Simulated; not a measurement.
# Cl5Zr, a composed functional: a self-consistent calculation at fixed positions

Program: an electronic-structure code (development build), plane waves with its own PAW datasets. The system is an isolated atom, molecule or cluster in a periodic box.

## Input

Lengths are in Å, energies in eV and positions fractional. Keys for the starting density, mixing and convergence are left out.

```yaml
crystal:
  lattice:
    - [14.173763, 0.0, 0.0]
    - [0.0, 14.173763, 0.0]
    - [0.0, 0.0, 14.173763]
  atoms:
    - { symbol: Cl, position: [0.5, 0.5, 0.5] }
    - { symbol: Cl, position: [0.5, 0.327642758, 0.672357242] }
    - { symbol: Cl, position: [0.672357242, 0.5, 0.672357242] }
    - { symbol: Cl, position: [0.327642758, 0.5, 0.672357242] }
    - { symbol: Cl, position: [0.5, 0.672357242, 0.672357242] }
    - { symbol: Zr, position: [0.5, 0.5, 0.672357242] }
kpoints:
  mp_grid: { grid: [1, 1, 1], shift: [0.0, 0.0, 0.0] }
magnetization:
  spin_polarized: true
scf:
  occupations: { method: fermi_dirac }
hamiltonian:
  pseudopotentials: { kind: paw }
  xc: { exchange: { rpw86: 0.72, slater: 0.28 }, correlation: pbe }
basis:
  ecutwfc: 420
```

## Result

- Free energy: -9554.9111 eV per cell, -1592.4852 eV per atom (its zero depends on the PAW datasets)
- Energy extrapolated to zero smearing: -9554.7917 eV per cell
- Valence electrons: 47
- k-points at the start of the run: 1
- Spin: collinear
- Total spin moment of the cell: about 0.5 μB

Electrons near each atom are the smooth valence density's integral over a sphere (radii in Å: Cl 1.28, Zr 1.40). The spheres may overlap, only waves up to 11 Å⁻¹ are summed, and the values aren't ionic charges. The spin moments are the program's own, from other spheres that don't overlap.

| Atom | Electrons | Spin moment, μB |
|---|---|---|
| Cl 1 | 6.10 | 0.06 |
| Cl 2 | 6.13 | 0.09 |
| Cl 3 | 6.13 | 0.09 |
| Cl 4 | 6.13 | 0.09 |
| Cl 5 | 6.13 | 0.09 |
| Zr 6 | 9.96 | -0.01 |

Long-wave Fourier components of the smooth valence density, as its integral over the cell times exp(-iG·r), in electrons:

| h k l | d, Å | Re | Im |
|---|---|---|---|
| 0 0 1 | 14.174 | -25.0 | 34.0 |
| 0 1 0 | 14.174 | -38.1 | 0.00 |
| 1 0 0 | 14.174 | -38.1 | 0.00 |
| 0 1 1 | 10.022 | 20.9 | -26.7 |
| 0 1 -1 | 10.022 | 20.9 | 26.7 |
| 1 0 1 | 10.022 | 20.9 | -26.7 |
| 1 0 -1 | 10.022 | 20.9 | 26.7 |
| 1 1 0 | 10.022 | 29.7 | 0.00 |
| 1 -1 0 | 10.022 | 29.7 | 0.00 |
| 1 1 1 | 8.183 | -17.0 | 19.7 |
| 1 1 -1 | 8.183 | -17.0 | -19.7 |
| 1 -1 1 | 8.183 | -17.0 | 19.7 |
| 1 -1 -1 | 8.183 | -17.0 | -19.7 |
| 0 0 2 | 7.087 | -13.3 | -29.0 |

This state isn't known to be the ground state.
